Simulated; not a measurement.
# Ge2Au2Gd2, PBE: a self-consistent calculation at fixed positions

Program: an electronic-structure code (development build), plane waves with its own PAW datasets. The cell is a known structure type with other elements put in, at an estimated volume. It was generated, and needn't be a real material.

## Input

Lengths are in Å, energies in eV and positions fractional. Keys for the starting density, mixing and convergence are left out.

```yaml
crystal:
  lattice:
    - [2.22594295, 3.85544486, 0.0]
    - [-2.22594295, 3.85544486, 0.0]
    - [0.0, 0.0, 7.37801783]
  atoms:
    - { symbol: Ge, position: [0.3333, 0.3334, 0.825] }
    - { symbol: Ge, position: [0.6666, 0.6667, 0.325] }
    - { symbol: Au, position: [0.3333, 0.3334, 0.25] }
    - { symbol: Au, position: [0.6666, 0.6667, 0.75] }
    - { symbol: Gd, position: [0.0, 0.0, 0.0341] }
    - { symbol: Gd, position: [0.0, 0.0, 0.5341] }
kpoints:
  mp_grid: { grid: [5, 5, 3], shift: [0.0, 0.0, 0.0] }
magnetization:
  spin_polarized: true
scf:
  occupations: { method: fermi_dirac }
hamiltonian:
  pseudopotentials: { kind: paw }
  xc: pbe
basis:
  ecutwfc: 420
```

## Result

- Free energy: -53558.1327 eV per cell, -8926.3554 eV per atom (its zero depends on the PAW datasets)
- Energy extrapolated to zero smearing: -53558.1025 eV per cell
- Valence electrons: 102
- k-points at the start of the run: 24
- Spin: collinear
- Total spin moment of the cell: about 13.9 μB

Electrons near each atom are the smooth valence density's integral over a sphere (radii in Å: Ge 1.40, Au 1.40, Gd 1.40). The spheres may overlap, only waves up to 11 Å⁻¹ are summed, and the values aren't ionic charges. The spin moments are the program's own, from other spheres that don't overlap.

| Atom | Electrons | Spin moment, μB |
|---|---|---|
| Ge 1 | 13.08 | -0.04 |
| Ge 2 | 13.08 | -0.04 |
| Au 3 | 18.03 | -0.01 |
| Au 4 | 18.03 | -0.01 |
| Gd 5 | 15.73 | 6.91 |
| Gd 6 | 15.73 | 6.91 |

Long-wave Fourier components of the smooth valence density, as its integral over the cell times exp(-iG·r), in electrons:

| h k l | d, Å | Re | Im |
|---|---|---|---|
| 0 1 0 | 3.855 | -0.06 | 0.01 |
| 1 0 0 | 3.855 | -0.06 | -0.01 |
| 1 1 0 | 3.855 | -0.04 | 0.00 |
| 0 0 2 | 3.689 | -17.8 | 7.33 |
| 0 1 1 | 3.417 | -6.48 | -8.22 |
| 0 1 -1 | 3.417 | 6.48 | -8.22 |
| 1 0 1 | 3.417 | -6.48 | -8.22 |
| 1 0 -1 | 3.417 | 6.48 | -8.22 |
| 1 1 1 | 3.417 | 6.48 | 8.22 |
| 1 1 -1 | 3.417 | -6.48 | 8.22 |
| 0 1 2 | 2.665 | 32.6 | -15.0 |
| 0 1 -2 | 2.665 | 32.6 | 15.0 |
| 1 0 2 | 2.665 | 32.6 | -15.0 |
| 1 0 -2 | 2.665 | 32.6 | 15.0 |

This state isn't known to be the ground state.
